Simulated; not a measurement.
# SrB6, a composed functional: a self-consistent calculation at fixed positions

Program: an electronic-structure code (development build), plane waves with its own PAW datasets. The cell is a known structure type with other elements put in, at an estimated volume, with no exact symmetry. It was generated, and needn't be a real material.

## Input

Lengths are in Å, energies in eV and positions fractional. Keys for the starting density, mixing and convergence are left out.

```yaml
crystal:
  lattice:
    - [4.04580592, 0.14044044, -0.02109521]
    - [0.14044044, 4.19245602, -0.06317326]
    - [-0.02109521, -0.06317326, 4.23613239]
  atoms:
    - { symbol: Sr, position: [0.020056, 0.97412, 0.966032] }
    - { symbol: B, position: [0.490347, 0.483842, 0.265839] }
    - { symbol: B, position: [0.533022, 0.440801, 0.812909] }
    - { symbol: B, position: [0.180409, 0.459257, 0.502747] }
    - { symbol: B, position: [0.79725, 0.512364, 0.469886] }
    - { symbol: B, position: [0.502099, 0.205375, 0.452276] }
    - { symbol: B, position: [0.494172, 0.754212, 0.542534] }
kpoints:
  mp_grid: { grid: [5, 4, 4], shift: [0.0, 0.5, 0.0] }
magnetization:
  spin_polarized: false
scf:
  occupations: { method: cold, width: 0.0158 }
  lower_state_search: "off"
hamiltonian:
  pseudopotentials: { kind: paw }
  xc: { exchange: rpw86, correlation: lda }
basis:
  ecutwfc: 420
```

## Result

- Free energy: -4599.5068 eV per cell, -657.0724 eV per atom (its zero depends on the PAW datasets)
- Energy extrapolated to zero smearing: -4599.5068 eV per cell
- Valence electrons: 28
- k-points at the start of the run: 40
- Spin: not polarised

Electrons near each atom are the smooth valence density's integral over a sphere (radii in Å: Sr 1.40, B 1.15). The spheres may overlap, only waves up to 11 Å⁻¹ are summed, and the values aren't ionic charges.

| Atom | Electrons |
|---|---|
| Sr 1 | 8.10 |
| B 2 | 4.28 |
| B 3 | 3.22 |
| B 4 | 3.79 |
| B 5 | 4.03 |
| B 6 | 3.81 |
| B 7 | 3.69 |

Long-wave Fourier components of the smooth valence density, as its integral over the cell times exp(-iG·r), in electrons:

| h k l | d, Å | Re | Im |
|---|---|---|---|
| 0 0 1 | 4.235 | -1.41 | 0.78 |
| 0 1 0 | 4.184 | -1.27 | -0.23 |
| 1 0 0 | 4.039 | -0.57 | -0.44 |
| 0 1 -1 | 3.021 | 7.24 | -0.68 |
| 1 1 0 | 3.010 | 5.76 | 0.36 |
| 1 0 -1 | 2.935 | 5.66 | -1.59 |
| 0 1 1 | 2.933 | 5.79 | 2.07 |
| 1 0 1 | 2.910 | 5.71 | 0.67 |
| 1 -1 0 | 2.812 | 5.49 | -1.97 |
| 1 1 -1 | 2.486 | 4.90 | -0.34 |
| 1 1 1 | 2.422 | 5.43 | 1.11 |
| 1 -1 1 | 2.357 | 3.90 | -0.67 |
| 1 -1 -1 | 2.328 | 4.05 | -1.57 |
| 0 0 2 | 2.117 | 3.75 | 2.13 |

This state isn't known to be the ground state.
